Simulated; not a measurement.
# BrGa4O6K, PBE: a self-consistent calculation at fixed positions

Program: an electronic-structure code (development build), plane waves with its own PAW datasets. The cell is a known structure type with other elements put in, at an estimated volume. It was generated, and needn't be a real material.

## Input

Lengths are in Å, energies in eV and positions fractional. Keys for the starting density, mixing and convergence are left out.

```yaml
crystal:
  lattice:
    - [2.53065, 4.383211, 0.0]
    - [-2.53065, 4.383211, 0.0]
    - [0.0, 0.0, 8.79437]
  atoms:
    - { symbol: Br, position: [0.0, 0.0, 0.0] }
    - { symbol: Ga, position: [0.3333, 0.3334, 0.215] }
    - { symbol: Ga, position: [0.6666, 0.6667, 0.215] }
    - { symbol: Ga, position: [0.3333, 0.3334, 0.785] }
    - { symbol: Ga, position: [0.6667, 0.6667, 0.785] }
    - { symbol: O, position: [0.5, 0.5, 0.323] }
    - { symbol: O, position: [0.5, 0.0, 0.323] }
    - { symbol: O, position: [0.0, 0.5, 0.323] }
    - { symbol: O, position: [0.0, 0.5, 0.677] }
    - { symbol: O, position: [0.5, 0.0, 0.677] }
    - { symbol: O, position: [0.5, 0.5, 0.677] }
    - { symbol: K, position: [0.0, 0.0, 0.5] }
kpoints:
  mp_grid: { grid: [4, 4, 2], shift: [0.0, 0.0, 0.5] }
magnetization:
  spin_polarized: false
scf:
  occupations: { method: gaussian, width: 0.2109 }
  lower_state_search: "off"
hamiltonian:
  pseudopotentials: { kind: paw }
  xc: pbe
basis:
  ecutwfc: 420
```

## Result

- Free energy: -22851.4307 eV per cell, -1904.2859 eV per atom (its zero depends on the PAW datasets)
- Energy extrapolated to zero smearing: -22851.3395 eV per cell
- Valence electrons: 104
- k-points at the start of the run: 10
- Spin: not polarised

Electrons near each atom are the smooth valence density's integral over a sphere (radii in Å: Br 1.40, Ga 1.40, O 0.95, K 1.40). The spheres may overlap, only waves up to 11 Å⁻¹ are summed, and the values aren't ionic charges.

| Atom | Electrons |
|---|---|
| Br 1 | 5.89 |
| Ga 2 | 13.71 |
| Ga 3 | 13.71 |
| Ga 4 | 13.71 |
| Ga 5 | 13.71 |
| O 6 | 5.76 |
| O 7 | 5.76 |
| O 8 | 5.76 |
| O 9 | 5.76 |
| O 10 | 5.76 |
| O 11 | 5.76 |
| K 12 | 7.81 |

Long-wave Fourier components of the smooth valence density, as its integral over the cell times exp(-iG·r), in electrons:

| h k l | d, Å | Re | Im |
|---|---|---|---|
| 0 0 1 | 8.794 | -7.07 | 0.00 |
| 0 0 2 | 4.397 | -46.6 | 0.00 |
| 0 1 0 | 4.383 | -20.4 | 0.01 |
| 1 0 0 | 4.383 | -20.4 | 0.00 |
| 1 1 0 | 4.383 | -20.4 | 0.00 |
| 0 1 1 | 3.923 | -1.86 | 0.00 |
| 0 1 -1 | 3.923 | -1.86 | 0.00 |
| 1 0 1 | 3.923 | -1.86 | 0.00 |
| 1 0 -1 | 3.923 | -1.86 | -0.01 |
| 1 1 1 | 3.923 | -1.86 | 0.00 |
| 1 1 -1 | 3.923 | -1.86 | 0.01 |
| 0 1 2 | 3.104 | 30.5 | -0.01 |
| 0 1 -2 | 3.104 | 30.5 | -0.01 |
| 1 0 2 | 3.104 | 30.4 | 0.00 |

This state isn't known to be the ground state.
